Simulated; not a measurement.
# SnCsAu, PBE with spin-orbit coupling: a self-consistent calculation at fixed positions

Program: an electronic-structure code (development build), plane waves with its own PAW datasets. The cell is a known structure type with other elements put in, then strained and with its atoms displaced. It was generated, and needn't be a real material.

## Input

Lengths are in Å, energies in eV and positions fractional. Keys for the starting density, mixing and convergence are left out.

```yaml
crystal:
  lattice:
    - [-0.062676, 3.705225, 3.705242]
    - [3.536313, 0.053325, 3.589241]
    - [3.582251, 3.635161, 0.007388]
  atoms:
    - { symbol: Sn, position: [0.986415, 0.012739, 0.008831] }
    - { symbol: Cs, position: [0.49054, 0.495813, 0.52288] }
    - { symbol: Au, position: [0.254848, 0.258705, 0.260144] }
kpoints:
  mp_grid: { grid: [4, 5, 4], shift: [0.0, 0.0, 0.0] }
magnetization:
  noncollinear: true
  spin_orbit: true
scf:
  occupations: { method: fermi_dirac }
hamiltonian:
  pseudopotentials: { kind: paw_fr }
  xc: pbe
basis:
  ecutwfc: 420
```

## Result

- Free energy: -24887.2243 eV per cell, -8295.7414 eV per atom (its zero depends on the PAW datasets)
- Energy extrapolated to zero smearing: -24887.1660 eV per cell
- Valence electrons: 42
- k-points at the start of the run: 42
- Spin: spinor wavefunctions, with every site's spin moment under 0.01 μB

Electrons near each atom are the smooth valence density's integral over a sphere (radii in Å: Sn 1.40, Cs 1.40, Au 1.40). The spheres may overlap, only waves up to 11 Å⁻¹ are summed, and the values aren't ionic charges.

| Atom | Electrons |
|---|---|
| Sn 1 | 12.10 |
| Cs 2 | 6.78 |
| Au 3 | 17.80 |

Long-wave Fourier components of the smooth valence density, as its integral over the cell times exp(-iG·r), in electrons:

| h k l | d, Å | Re | Im |
|---|---|---|---|
| 1 0 0 | 4.282 | 4.82 | -14.3 |
| 1 1 1 | 4.184 | 7.49 | 14.3 |
| 0 0 1 | 4.174 | 4.40 | -14.5 |
| 0 1 0 | 4.104 | 4.46 | -15.5 |
| 1 0 1 | 3.642 | 0.02 | 1.21 |
| 1 1 0 | 3.641 | 0.02 | 1.55 |
| 0 1 1 | 3.589 | -0.08 | -0.14 |
| 2 1 1 | 2.619 | 19.3 | -1.57 |
| 1 0 -1 | 2.595 | 19.1 | 1.75 |
| 1 -1 0 | 2.561 | 18.8 | 1.46 |
| 1 1 2 | 2.551 | 18.6 | -3.23 |
| 0 1 -1 | 2.532 | 18.6 | 0.24 |
| 1 2 1 | 2.519 | 18.3 | -2.93 |
| 2 1 0 | 2.233 | 5.74 | 8.62 |

This state isn't known to be the ground state.
